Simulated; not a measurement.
# B3N6LiSr4, r2SCAN: a self-consistent calculation at fixed positions

Program: an electronic-structure code (development build), plane waves with its own PAW datasets. The cell is strained, with displaced atoms. It was generated, and needn't be a real material. It carries a charge of -1 e.

## Input

Lengths are in Å, energies in eV and positions fractional. Keys for the starting density, mixing and convergence are left out.

```yaml
crystal:
  lattice:
    - [-3.819594, 3.619664, 3.741734]
    - [3.734641, -3.688116, 3.725232]
    - [3.922547, 3.791068, -3.810185]
  atoms:
    - { symbol: B, position: [0.003887, 0.515313, 0.51376] }
    - { symbol: B, position: [0.531821, 0.011117, 0.49006] }
    - { symbol: B, position: [0.497126, 0.479873, 0.001689] }
    - { symbol: "N", position: [0.972994, 0.283842, 0.272291] }
    - { symbol: "N", position: [0.335601, 0.997924, 0.327327] }
    - { symbol: "N", position: [0.993833, 0.661193, 0.687373] }
    - { symbol: "N", position: [0.704072, 0.028245, 0.686039] }
    - { symbol: "N", position: [0.319887, 0.325878, 0.992145] }
    - { symbol: "N", position: [0.680582, 0.686524, 0.013782] }
    - { symbol: Li, position: [0.022887, 0.035047, 0.028849] }
    - { symbol: Sr, position: [0.521077, 0.505863, 0.532143] }
    - { symbol: Sr, position: [0.527403, 0.989522, 0.998372] }
    - { symbol: Sr, position: [0.043319, 0.003993, 0.503317] }
    - { symbol: Sr, position: [0.008939, 0.509933, 0.993476] }
kpoints:
  mp_grid: { grid: [4, 4, 4], shift: [0.0, 0.0, 0.5] }
magnetization:
  spin_polarized: false
scf:
  occupations: { method: gaussian, width: 0.0443 }
  lower_state_search: "off"
hamiltonian:
  pseudopotentials: { kind: paw }
  xc: r2scan
total_charge: -1
basis:
  ecutwfc: 500
```

## Result

- Free energy: -17209.0296 eV per cell, -1229.2164 eV per atom (its zero depends on the PAW datasets)
- Energy extrapolated to zero smearing: -17209.0264 eV per cell
- Valence electrons: 83
- k-points at the start of the run: 32
- Spin: not polarised

Electrons near each atom are the smooth valence density's integral over a sphere (radii in Å: B 1.15, N 1.02, Li 1.40, Sr 1.40). The spheres may overlap, only waves up to 11 Å⁻¹ are summed, and the values aren't ionic charges.

| Atom | Electrons |
|---|---|
| B 1 | 3.82 |
| B 2 | 4.74 |
| B 3 | 4.75 |
| N 4 | 4.82 |
| N 5 | 5.21 |
| N 6 | 5.22 |
| N 7 | 5.14 |
| N 8 | 5.29 |
| N 9 | 5.06 |
| Li 10 | 2.82 |
| Sr 11 | 8.11 |
| Sr 12 | 8.19 |
| Sr 13 | 8.11 |
| Sr 14 | 8.15 |

Long-wave Fourier components of the smooth valence density, as the integral over the cell of the density times exp(-iG·r), in electrons:

| h k l | d, Å | Re | Im |
|---|---|---|---|
| 1 0 -1 | 5.404 | 2.17 | 1.64 |
| 0 0 1 | 5.396 | 3.22 | 1.27 |
| 0 1 -1 | 5.306 | 0.12 | 2.99 |
| 0 1 0 | 5.286 | 2.05 | -0.94 |
| 1 -1 0 | 5.252 | 0.81 | 0.16 |
| 1 0 0 | 5.212 | 1.69 | 1.26 |
| 1 -1 -1 | 3.827 | -5.67 | 4.33 |
| 1 1 -1 | 3.732 | -4.77 | 2.19 |
| 1 -1 1 | 3.704 | -4.04 | 4.70 |
| 1 0 -2 | 3.157 | -13.0 | -0.31 |
| 1 1 -2 | 3.112 | -8.99 | 2.61 |
| 0 1 -2 | 3.102 | -8.34 | -0.98 |
| 0 1 1 | 3.090 | -10.6 | -2.95 |
| 2 -1 -1 | 3.079 | -11.3 | 2.25 |

This state isn't known to be the ground state.
